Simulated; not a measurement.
# As2S2Nd2, HSE06: a self-consistent calculation at fixed positions

Program: an electronic-structure code (development build), plane waves with its own PAW datasets. The cell is a known structure type with other elements put in, at an estimated volume. It was generated, and needn't be a real material. It carries a charge of -1 e.

## Input

Lengths are in Å, energies in eV and positions fractional. Keys for the starting density, mixing and convergence are left out.

```yaml
crystal:
  lattice:
    - [3.97218162, 0.0, 0.0]
    - [0.0, 3.97218162, 0.0]
    - [0.0, 0.0, 8.36475452]
  atoms:
    - { symbol: As, position: [0.0, 0.0, 0.0], spin: 0.0 }
    - { symbol: As, position: [0.5, 0.5, 0.0], spin: 0.0 }
    - { symbol: S, position: [0.5, 0.0, 0.6334], spin: 0.0 }
    - { symbol: S, position: [0.0, 0.5, 0.3666], spin: 0.0 }
    - { symbol: Nd, position: [0.5, 0.0, 0.2888], spin: 3.0 }
    - { symbol: Nd, position: [0.0, 0.5, 0.7112], spin: 3.0 }
kpoints:
  mp_grid: { grid: [3, 3, 1], shift: [0, 0, 0] }
magnetization:
  spin_polarized: true
scf:
  occupations: { method: fermi_dirac }
hamiltonian:
  pseudopotentials: { kind: paw }
  xc: hse06
total_charge: -1
basis:
  ecutwfc: 420
```

## Result

The hybrid ran on the mesh above. Its free energy and density were then corrected to a 5×5×2 mesh, by adding the change that a PBE run showed between the two meshes.

- Free energy: -26185.7610 eV per cell, -4364.2935 eV per atom (its zero depends on the PAW datasets)
- Valence electrons: 71
- Spin: collinear
- Total spin moment of the cell: about 5.8 μB

Electrons near each atom are the smooth valence density's integral over a sphere (radii in Å: As 1.40, S 1.32, Nd 1.40). The spheres may overlap, only waves up to 11 Å⁻¹ are summed, and the values aren't ionic charges. The spin moments are the program's own, from other spheres that don't overlap.

| Atom | Electrons | Spin moment, μB |
|---|---|---|
| As 1 | 14.12 | -0.02 |
| As 2 | 14.12 | -0.02 |
| S 3 | 5.51 | -0.03 |
| S 4 | 5.51 | -0.03 |
| Nd 5 | 11.52 | 3.01 |
| Nd 6 | 11.52 | 3.01 |

Long-wave Fourier components of the smooth valence density, as the integral over the cell of the density times exp(-iG·r), in electrons:

| h k l | d, Å | Re | Im |
|---|---|---|---|
| 0 0 1 | 8.365 | 15.1 | 0.00 |
| 0 0 2 | 4.182 | 7.21 | 0.00 |
| 0 1 1 | 3.588 | 0.00 | -10.2 |
| 0 1 -1 | 3.588 | 0.00 | 10.2 |
| 1 0 1 | 3.588 | 0.00 | 10.2 |
| 1 0 -1 | 3.588 | 0.00 | -10.2 |
| 0 1 2 | 2.880 | 0.00 | 0.75 |
| 0 1 -2 | 2.880 | 0.00 | -0.75 |
| 1 0 2 | 2.880 | 0.00 | -0.75 |
| 1 0 -2 | 2.880 | 0.00 | 0.75 |
| 1 1 0 | 2.809 | 2.60 | 0.00 |
| 1 -1 0 | 2.809 | 2.59 | -0.01 |
| 0 0 3 | 2.788 | 30.4 | 0.00 |
| 1 1 1 | 2.663 | 24.1 | 0.00 |

This state isn't known to be the ground state. The atoms' spin moments are those before the correction to the finer mesh. A hybrid can settle in a wrong state on a partly filled d or f shell, so these values are doubtful.
